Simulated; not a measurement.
# Mg4O3H4F4, a composed functional: a self-consistent calculation at fixed positions

Program: an electronic-structure code (development build), plane waves with its own PAW datasets. The cell is a crystal's, with a point defect. It was generated, and needn't be a real material.

## Input

Lengths are in Å, energies in eV and positions fractional. Keys for the starting density, mixing and convergence are left out.

```yaml
crystal:
  lattice:
    - [9.875179, -0.087227, 0.086697]
    - [-0.026455, 2.920005, -0.000647]
    - [0.04002, -0.000985, 4.553964]
  atoms:
    - { symbol: Mg, position: [0.136126, 0.757546, 0.530265] }
    - { symbol: Mg, position: [0.368978, 0.245761, 0.995804] }
    - { symbol: Mg, position: [0.6265, 0.765824, 0.005529] }
    - { symbol: Mg, position: [0.879846, 0.192616, 0.490274] }
    - { symbol: O, position: [0.446069, 0.772314, 0.796389] }
    - { symbol: O, position: [0.059443, 0.236064, 0.282705] }
    - { symbol: O, position: [0.962472, 0.775733, 0.722293] }
    - { symbol: H, position: [0.929824, 0.781919, 0.911547] }
    - { symbol: H, position: [0.577275, 0.250199, 0.405833] }
    - { symbol: H, position: [0.417599, 0.796065, 0.577787] }
    - { symbol: H, position: [0.083548, 0.232347, 0.098795] }
    - { symbol: F, position: [0.210011, 0.263088, 0.757489] }
    - { symbol: F, position: [0.281252, 0.741417, 0.243399] }
    - { symbol: F, position: [0.704053, 0.264882, 0.732487] }
    - { symbol: F, position: [0.802692, 0.757755, 0.245096] }
kpoints:
  mp_grid: { grid: [2, 6, 4], shift: [0.5, 0.5, 0.0] }
magnetization:
  spin_polarized: false
scf:
  occupations: { method: cold, width: 0.1977 }
  lower_state_search: "off"
hamiltonian:
  pseudopotentials: { kind: paw }
  xc: { exchange: r2scan, correlation: pbesol }
basis:
  ecutwfc: 500
```

## Result

- Free energy: -12748.2284 eV per cell, -849.8819 eV per atom (its zero depends on the PAW datasets)
- Energy extrapolated to zero smearing: -12748.2284 eV per cell
- Valence electrons: 90
- k-points at the start of the run: 24
- Spin: not polarised

Electrons near each atom are the smooth valence density's integral over a sphere (radii in Å: Mg 1.40, O 0.95, H 0.66, F 0.96). The spheres may overlap, only waves up to 11 Å⁻¹ are summed, and the values aren't ionic charges.

| Atom | Electrons |
|---|---|
| Mg 1 | 10.42 |
| Mg 2 | 10.27 |
| Mg 3 | 9.30 |
| Mg 4 | 10.28 |
| O 5 | 5.99 |
| O 6 | 6.12 |
| O 7 | 6.10 |
| H 8 | 1.21 |
| H 9 | 0.57 |
| H 10 | 0.86 |
| H 11 | 1.37 |
| F 12 | 6.86 |
| F 13 | 6.83 |
| F 14 | 6.80 |
| F 15 | 6.83 |

Long-wave Fourier components of the smooth valence density, as its integral over the cell times exp(-iG·r), in electrons:

| h k l | d, Å | Re | Im |
|---|---|---|---|
| 1 0 0 | 9.873 | 6.34 | -3.92 |
| 2 0 0 | 4.936 | -8.45 | 1.78 |
| 0 0 1 | 4.553 | -0.58 | 5.87 |
| 1 0 1 | 4.163 | -22.7 | -5.89 |
| 1 0 -1 | 4.107 | -23.2 | 3.53 |
| 2 0 1 | 3.377 | 2.74 | 5.67 |
| 2 0 -1 | 3.318 | -4.20 | -2.47 |
| 3 0 0 | 3.291 | 2.29 | -0.84 |
| 0 1 0 | 2.920 | 4.78 | 4.54 |
| 1 -1 0 | 2.813 | 3.34 | 5.12 |
| 1 1 0 | 2.786 | 0.80 | -1.03 |
| 3 0 1 | 2.690 | 17.6 | -1.02 |
| 3 0 -1 | 2.645 | 18.6 | -1.82 |
| 2 -1 0 | 2.533 | -4.70 | -0.05 |

This state isn't known to be the ground state.
